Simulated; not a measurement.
# Zn4I2O8, a composed functional: a self-consistent calculation at fixed positions

Program: an electronic-structure code (development build), plane waves with its own PAW datasets. The cell is a known structure type with other elements put in, then strained and with its atoms displaced. It was generated, and needn't be a real material.

## Input

Lengths are in Å, energies in eV and positions fractional. Keys for the starting density, mixing and convergence are left out.

```yaml
crystal:
  lattice:
    - [-0.007493, 4.817411, 4.82496]
    - [4.824766, -0.010977, 4.828444]
    - [4.827551, 4.823681, -0.013762]
  atoms:
    - { symbol: Zn, position: [0.495601, 0.496923, 0.500336] }
    - { symbol: Zn, position: [0.004328, 0.508356, 0.490852] }
    - { symbol: Zn, position: [0.497346, 0.488181, 0.006461] }
    - { symbol: Zn, position: [0.495827, 0.995194, 0.505535] }
    - { symbol: I, position: [0.87965, 0.878704, 0.870785] }
    - { symbol: I, position: [0.127027, 0.130193, 0.116437] }
    - { symbol: O, position: [0.248234, 0.250701, 0.257396] }
    - { symbol: O, position: [0.253078, 0.75182, 0.747711] }
    - { symbol: O, position: [0.249899, 0.24787, 0.749497] }
    - { symbol: O, position: [0.741948, 0.249306, 0.764682] }
    - { symbol: O, position: [0.761556, 0.245228, 0.244718] }
    - { symbol: O, position: [0.743673, 0.755824, 0.75015] }
    - { symbol: O, position: [0.251825, 0.748689, 0.253469] }
    - { symbol: O, position: [0.745546, 0.756121, 0.239866] }
kpoints:
  mp_grid: { grid: [3, 3, 3], shift: [0.0, 0.0, 0.5] }
magnetization:
  spin_polarized: false
scf:
  occupations: { method: fermi_dirac, width: 0.0366 }
  lower_state_search: "off"
hamiltonian:
  pseudopotentials: { kind: paw }
  xc: { exchange: r2scan, correlation: pbe }
basis:
  ecutwfc: 500
```

## Result

- Free energy: -32886.2961 eV per cell, -2349.0212 eV per atom (its zero depends on the PAW datasets)
- Energy extrapolated to zero smearing: -32886.2776 eV per cell
- Valence electrons: 130
- k-points at the start of the run: 14
- Spin: not polarised

Electrons near each atom are the smooth valence density's integral over a sphere (radii in Å: Zn 1.40, I 1.40, O 0.95). The spheres may overlap, only waves up to 11 Å⁻¹ are summed, and the values aren't ionic charges.

| Atom | Electrons |
|---|---|
| Zn 1 | 10.64 |
| Zn 2 | 10.62 |
| Zn 3 | 10.64 |
| Zn 4 | 10.65 |
| I 5 | 14.96 |
| I 6 | 14.98 |
| O 7 | 5.54 |
| O 8 | 5.56 |
| O 9 | 5.57 |
| O 10 | 5.56 |
| O 11 | 5.56 |
| O 12 | 5.54 |
| O 13 | 5.53 |
| O 14 | 5.55 |

Long-wave Fourier components of the smooth valence density, as its integral over the cell times exp(-iG·r), in electrons:

| h k l | d, Å | Re | Im |
|---|---|---|---|
| 0 0 1 | 5.586 | -0.35 | 0.13 |
| 0 1 0 | 5.582 | -0.59 | -0.65 |
| 1 0 0 | 5.576 | -1.41 | -1.51 |
| 1 1 1 | 5.565 | 1.70 | 0.18 |
| 1 1 0 | 4.834 | 0.07 | 1.42 |
| 0 1 1 | 4.830 | 0.22 | -0.27 |
| 1 0 1 | 4.826 | 0.57 | 0.79 |
| 0 1 -1 | 3.421 | 21.6 | -4.16 |
| 1 0 -1 | 3.420 | 21.7 | 1.79 |
| 1 -1 0 | 3.416 | 21.6 | 0.64 |
| 1 2 1 | 3.413 | -21.4 | 0.58 |
| 1 1 2 | 3.412 | -21.5 | 0.58 |
| 2 1 1 | 3.409 | -21.5 | -1.04 |
| 1 1 -1 | 2.918 | 30.3 | -0.91 |

This state isn't known to be the ground state.
